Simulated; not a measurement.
# Se4Zn2, PBE with spin-orbit coupling: a self-consistent calculation at fixed positions

Program: an electronic-structure code (development build), plane waves with its own PAW datasets. The cell is a crystal's, with a point defect. It was generated, and needn't be a real material.

## Input

Lengths are in Å, energies in eV and positions fractional. Keys for the starting density, mixing and convergence are left out.

```yaml
crystal:
  lattice:
    - [1.636331, 2.754994, -0.003382]
    - [-1.606032, 2.737501, 0.000617]
    - [-0.01569, -0.006263, 13.43287]
  atoms:
    - { symbol: Se, position: [0.248765, 0.356099, 0.626654] }
    - { symbol: Se, position: [0.640649, 0.641051, 0.108885] }
    - { symbol: Se, position: [0.359366, 0.302759, 0.878543] }
    - { symbol: Zn, position: [0.717301, 0.615053, 0.375342] }
    - { symbol: Se, position: [0.290736, 0.417922, 0.251881] }
    - { symbol: Zn, position: [0.682117, 0.705383, 0.754797] }
kpoints:
  mp_grid: { grid: [6, 6, 2], shift: [0.5, 0.5, 0.5] }
magnetization:
  noncollinear: true
  spin_orbit: true
scf:
  occupations: { method: methfessel_paxton, width: 0.0103 }
hamiltonian:
  pseudopotentials: { kind: paw_fr }
  xc: pbe
basis:
  ecutwfc: 420
```

## Result

- Free energy: -28512.5884 eV per cell, -4752.0981 eV per atom (its zero depends on the PAW datasets)
- Energy extrapolated to zero smearing: -28512.5884 eV per cell
- Valence electrons: 88
- k-points at the start of the run: 36
- Spin: spinor wavefunctions, with every site's spin moment under 0.01 μB

Electrons near each atom are the smooth valence density's integral over a sphere (radii in Å: Se 1.40, Zn 1.40). The spheres may overlap, only waves up to 11 Å⁻¹ are summed, and the values aren't ionic charges.

| Atom | Electrons |
|---|---|
| Se 1 | 14.95 |
| Se 2 | 14.83 |
| Se 3 | 15.00 |
| Zn 4 | 11.28 |
| Se 5 | 15.21 |
| Zn 6 | 11.63 |

Long-wave Fourier components of the smooth valence density, as the integral over the cell of the density times exp(-iG·r), in electrons:

| h k l | d, Å | Re | Im |
|---|---|---|---|
| 0 0 1 | 13.433 | 4.34 | -0.07 |
| 0 0 2 | 6.716 | -22.2 | -2.34 |
| 0 0 3 | 4.478 | 1.44 | 3.49 |
| 0 0 4 | 3.358 | -22.2 | -4.70 |
| 1 0 0 | 2.805 | -20.7 | -5.20 |
| 0 1 0 | 2.779 | -33.4 | -2.00 |
| 1 0 -1 | 2.748 | -14.8 | 2.31 |
| 1 1 0 | 2.746 | -28.2 | 2.78 |
| 1 0 1 | 2.745 | -2.55 | 2.44 |
| 0 1 1 | 2.722 | 9.75 | 9.33 |
| 0 1 -1 | 2.720 | -7.05 | -6.80 |
| 1 1 -1 | 2.691 | 9.40 | 7.61 |
| 1 1 1 | 2.690 | -3.75 | -9.98 |
| 0 0 5 | 2.687 | -4.64 | -7.69 |

This state isn't known to be the ground state.
